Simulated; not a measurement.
# O8Sb4Rb4, r2SCAN: a self-consistent calculation at fixed positions

Program: an electronic-structure code (development build), plane waves with its own PAW datasets. The cell is a known structure type with other elements put in, at an estimated volume. It was generated, and needn't be a real material.

## Input

Lengths are in Å, energies in eV and positions fractional. Keys for the starting density, mixing and convergence are left out.

```yaml
crystal:
  lattice:
    - [7.435869, 0.0, 0.0]
    - [0.0, 7.899528, 0.0]
    - [0.0, 0.0, 5.513977]
  atoms:
    - { symbol: O, position: [0.267, 0.0455, 0.25] }
    - { symbol: O, position: [0.733, 0.9545, 0.75] }
    - { symbol: O, position: [0.267, 0.4545, 0.75] }
    - { symbol: O, position: [0.733, 0.5455, 0.25] }
    - { symbol: Sb, position: [0.1463, 0.8635, 0.25] }
    - { symbol: Sb, position: [0.8537, 0.1365, 0.75] }
    - { symbol: Sb, position: [0.1463, 0.6365, 0.75] }
    - { symbol: Sb, position: [0.8537, 0.3635, 0.25] }
    - { symbol: Rb, position: [0.3615, 0.3967, 0.25] }
    - { symbol: Rb, position: [0.6385, 0.6033, 0.75] }
    - { symbol: Rb, position: [0.3615, 0.1033, 0.75] }
    - { symbol: Rb, position: [0.6385, 0.8967, 0.25] }
    - { symbol: O, position: [0.266, 0.75, 0.0] }
    - { symbol: O, position: [0.734, 0.25, 0.5] }
    - { symbol: O, position: [0.734, 0.25, 0.0] }
    - { symbol: O, position: [0.266, 0.75, 0.5] }
kpoints:
  mp_grid: { grid: [3, 3, 3], shift: [0.5, 0.0, 0.5] }
magnetization:
  spin_polarized: false
scf:
  occupations: { method: fermi_dirac }
  lower_state_search: "off"
hamiltonian:
  pseudopotentials: { kind: paw }
  xc: r2scan
basis:
  ecutwfc: 500
```

## Result

- Free energy: -43657.5663 eV per cell, -2728.5979 eV per atom (its zero depends on the PAW datasets)
- Energy extrapolated to zero smearing: -43657.5663 eV per cell
- Valence electrons: 144
- k-points at the start of the run: 8
- Spin: not polarised

Electrons near each atom are the smooth valence density's integral over a sphere (radii in Å: O 0.95, Sb 1.40, Rb 1.40). The spheres may overlap, only waves up to 11 Å⁻¹ are summed, and the values aren't ionic charges.

| Atom | Electrons |
|---|---|
| O 1 | 5.90 |
| O 2 | 5.90 |
| O 3 | 5.90 |
| O 4 | 5.90 |
| Sb 5 | 14.50 |
| Sb 6 | 14.50 |
| Sb 7 | 14.50 |
| Sb 8 | 14.50 |
| Rb 9 | 7.49 |
| Rb 10 | 7.49 |
| Rb 11 | 7.49 |
| Rb 12 | 7.49 |
| O 13 | 5.92 |
| O 14 | 5.92 |
| O 15 | 5.92 |
| O 16 | 5.92 |

Long-wave Fourier components of the smooth valence density, as the integral over the cell of the density times exp(-iG·r), in electrons:

| h k l | d, Å | Re | Im |
|---|---|---|---|
| 1 0 0 | 7.436 | 7.97 | 0.00 |
| 1 1 0 | 5.415 | 32.4 | 0.00 |
| 1 -1 0 | 5.415 | -32.4 | 0.00 |
| 0 2 0 | 3.950 | -3.30 | 0.00 |
| 1 1 1 | 3.863 | -28.3 | 0.00 |
| 1 1 -1 | 3.863 | 28.3 | 0.00 |
| 1 -1 1 | 3.863 | -28.3 | 0.00 |
| 1 -1 -1 | 3.863 | 28.3 | 0.00 |
| 2 0 0 | 3.718 | -53.5 | 0.00 |
| 1 2 0 | 3.488 | -7.06 | 0.00 |
| 1 -2 0 | 3.488 | -7.06 | 0.00 |
| 2 1 0 | 3.364 | 36.4 | 0.00 |
| 2 -1 0 | 3.364 | -36.4 | 0.00 |
| 0 2 1 | 3.211 | 43.9 | 0.00 |

This state isn't known to be the ground state.
